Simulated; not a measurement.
# Ti2Cd2, PBE: a self-consistent calculation at fixed positions

Program: an electronic-structure code (development build), plane waves with its own PAW datasets. The cell matches entry 1525204 of the Crystallography Open Database, at 1.032 times its volume per atom.

## Input

Lengths are in Å, energies in eV and positions fractional. Keys for the starting density, mixing and convergence are left out.

```yaml
crystal:
  lattice:
    - [2.934556, 0.0, 0.0]
    - [0.0, 2.934556, 0.0]
    - [0.0, 0.0, 9.048213]
  atoms:
    - { symbol: Ti, position: [0.0, 0.5, 0.608] }
    - { symbol: Ti, position: [0.5, 0.0, 0.392] }
    - { symbol: Cd, position: [0.0, 0.5, 0.13] }
    - { symbol: Cd, position: [0.5, 0.0, 0.87] }
kpoints:
  mp_grid: { grid: [6, 6, 2], shift: [0.5, 0.5, 0.0] }
magnetization:
  spin_polarized: false
scf:
  occupations: { method: fermi_dirac }
  lower_state_search: "off"
hamiltonian:
  pseudopotentials: { kind: paw }
  xc: pbe
basis:
  ecutwfc: 420
```

## Result

- Free energy: -21508.5237 eV per cell, -5377.1309 eV per atom (its zero depends on the PAW datasets)
- Energy extrapolated to zero smearing: -21508.4760 eV per cell
- Valence electrons: 64
- k-points at the start of the run: 12
- Spin: not polarised

Electrons near each atom are the smooth valence density's integral over a sphere (radii in Å: Ti 1.40, Cd 1.40). The spheres may overlap, only waves up to 11 Å⁻¹ are summed, and the values aren't ionic charges.

| Atom | Electrons |
|---|---|
| Ti 1 | 10.81 |
| Ti 2 | 10.81 |
| Cd 3 | 18.81 |
| Cd 4 | 18.81 |

Long-wave Fourier components of the smooth valence density, as its integral over the cell times exp(-iG·r), in electrons:

| h k l | d, Å | Re | Im |
|---|---|---|---|
| 0 0 1 | 9.048 | 8.50 | 0.00 |
| 0 0 2 | 4.524 | 2.02 | 0.00 |
| 0 0 3 | 3.016 | -14.5 | 0.00 |
| 0 1 1 | 2.791 | 0.00 | 10.1 |
| 0 1 -1 | 2.791 | 0.00 | -10.1 |
| 1 0 1 | 2.791 | 0.00 | -10.1 |
| 1 0 -1 | 2.791 | 0.00 | 10.1 |
| 0 1 2 | 2.462 | 0.00 | 34.7 |
| 0 1 -2 | 2.462 | 0.00 | -34.7 |
| 1 0 2 | 2.462 | 0.00 | -34.7 |
| 1 0 -2 | 2.462 | 0.00 | 34.7 |
| 0 0 4 | 2.262 | -31.0 | 0.00 |
| 0 1 3 | 2.103 | 0.00 | 3.27 |
| 0 1 -3 | 2.103 | 0.00 | -3.27 |

This state isn't known to be the ground state.
